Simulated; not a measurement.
# Ge, a composed functional: a self-consistent calculation at fixed positions

Program: an electronic-structure code (development build), plane waves with its own PAW datasets. The system is an isolated atom, molecule or cluster in a periodic box.

## Input

Lengths are in Å, energies in eV and positions fractional. Keys for the starting density, mixing and convergence are left out.

```yaml
crystal:
  lattice:
    - [9.761282, 0.0, 0.0]
    - [0.0, 8.95628, 0.0]
    - [0.0, 0.0, 10.019848]
  atoms:
    - { symbol: Ge, position: [0.816833, 0.860569, 0.699129] }
kpoints:
  mp_grid: { grid: [1, 1, 1], shift: [0.0, 0.0, 0.0] }
magnetization:
  spin_polarized: false
scf:
  occupations: { method: fermi_dirac }
  lower_state_search: "off"
hamiltonian:
  pseudopotentials: { kind: paw }
  xc: { exchange: r2scan, correlation: pbe }
basis:
  ecutwfc: 500
```

## Result

- Free energy: -4297.2370 eV per cell, -4297.2370 eV per atom (its zero depends on the PAW datasets)
- Energy extrapolated to zero smearing: -4297.0462 eV per cell
- Valence electrons: 14
- k-points at the start of the run: 1
- Spin: not polarised

Electrons near each atom are the smooth valence density's integral over a sphere (radii in Å: Ge 1.40). The spheres may overlap, only waves up to 11 Å⁻¹ are summed, and the values aren't ionic charges.

| Atom | Electrons |
|---|---|
| Ge 1 | 12.32 |

Long-wave Fourier components of the smooth valence density, as its integral over the cell times exp(-iG·r), in electrons:

| h k l | d, Å | Re | Im |
|---|---|---|---|
| 0 0 1 | 10.020 | -4.20 | 12.7 |
| 1 0 0 | 9.761 | 5.44 | 12.2 |
| 0 1 0 | 8.956 | 8.47 | 10.2 |
| 1 0 1 | 6.992 | -12.7 | 1.28 |
| 1 0 -1 | 6.992 | 9.44 | -8.61 |
| 0 1 1 | 6.678 | -11.8 | 4.65 |
| 0 1 -1 | 6.678 | 6.69 | -10.8 |
| 1 1 0 | 6.599 | -5.57 | 11.4 |
| 1 -1 0 | 6.599 | 12.2 | 3.43 |
| 1 1 1 | 5.511 | -8.68 | -8.52 |
| 1 1 -1 | 5.511 | 12.0 | 1.65 |
| 1 -1 1 | 5.511 | -6.81 | 10.1 |
| 1 -1 -1 | 5.511 | -0.55 | -12.1 |
| 0 0 2 | 5.010 | -9.50 | -7.06 |

This state isn't known to be the ground state.
